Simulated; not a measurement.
# Pd6Te6, a composed functional: a self-consistent calculation at fixed positions

Program: an electronic-structure code (development build), plane waves with its own PAW datasets. The cell is a slab in vacuum. It was generated, and needn't be a real material.

## Input

Lengths are in Å, energies in eV and positions fractional. Keys for the starting density, mixing and convergence are left out.

```yaml
crystal:
  lattice:
    - [3.170776, 0.0, 0.0]
    - [-0.351547, -7.181644, 0.0]
    - [0.0, 0.0, 27.08191217]
  atoms:
    - { symbol: Pd, position: [0.27864, 0.439696, 0.31386262] }
    - { symbol: Pd, position: [0.205163, 0.451276, 0.45679116] }
    - { symbol: Pd, position: [0.07059, 0.384378, 0.61696532] }
    - { symbol: Pd, position: [0.765472, 0.539918, 0.38288674] }
    - { symbol: Pd, position: [0.579893, 0.457149, 0.52709776] }
    - { symbol: Pd, position: [0.569957, 0.424379, 0.68613738] }
    - { symbol: Te, position: [0.206963, 0.199321, 0.38228757] }
    - { symbol: Te, position: [0.241215, 0.128045, 0.54402346] }
    - { symbol: Te, position: [0.149022, 0.142815, 0.67461625] }
    - { symbol: Te, position: [0.785975, 0.754713, 0.3234124] }
    - { symbol: Te, position: [0.682294, 0.720526, 0.45473381] }
    - { symbol: Te, position: [0.72861, 0.696255, 0.6113453] }
kpoints:
  mp_grid: { grid: [6, 3, 1], shift: [0.5, 0.5, 0.0] }
magnetization:
  spin_polarized: false
scf:
  occupations: { method: fermi_dirac }
  lower_state_search: "off"
hamiltonian:
  pseudopotentials: { kind: paw }
  xc: { exchange: { b88: 0.74, slater: 0.26 }, correlation: pbesol }
efield:
  axis: 3
  dipole_correction: true
  amplitude: 0.027
basis:
  ecutwfc: 420
```

## Result

- Free energy: -83385.7047 eV per cell, -6948.8087 eV per atom (its zero depends on the PAW datasets)
- Energy extrapolated to zero smearing: -83385.5512 eV per cell
- Valence electrons: 204
- k-points at the start of the run: 9
- Spin: not polarised

Electrons near each atom are the smooth valence density's integral over a sphere (radii in Å: Pd 1.40, Te 1.40). The spheres may overlap, only waves up to 11 Å⁻¹ are summed, and the values aren't ionic charges.

| Atom | Electrons |
|---|---|
| Pd 1 | 17.40 |
| Pd 2 | 17.88 |
| Pd 3 | 17.75 |
| Pd 4 | 18.05 |
| Pd 5 | 17.57 |
| Pd 6 | 17.53 |
| Te 7 | 14.09 |
| Te 8 | 14.02 |
| Te 9 | 14.31 |
| Te 10 | 14.32 |
| Te 11 | 14.39 |
| Te 12 | 14.07 |

Long-wave Fourier components of the smooth valence density, as its integral over the cell times exp(-iG·r), in electrons:

| h k l | d, Å | Re | Im |
|---|---|---|---|
| 0 0 1 | 27.082 | -144 | -2.47 |
| 0 0 2 | 13.541 | 22.6 | 3.35 |
| 0 0 3 | 9.027 | 51.5 | -2.71 |
| 0 1 0 | 7.182 | -73.9 | -23.2 |
| 0 1 1 | 6.942 | 74.9 | 23.9 |
| 0 1 -1 | 6.942 | 30.1 | 4.96 |
| 0 0 4 | 6.771 | -36.1 | 1.87 |
| 0 1 2 | 6.345 | -31.0 | -8.71 |
| 0 1 -2 | 6.345 | 11.2 | 13.4 |
| 0 1 3 | 5.620 | -13.4 | -3.33 |
| 0 1 -3 | 5.620 | -16.5 | -16.2 |
| 0 0 5 | 5.416 | -14.9 | -1.70 |
| 0 1 4 | 4.926 | 17.2 | -1.55 |
| 0 1 -4 | 4.926 | 0.29 | 7.05 |

This state isn't known to be the ground state.
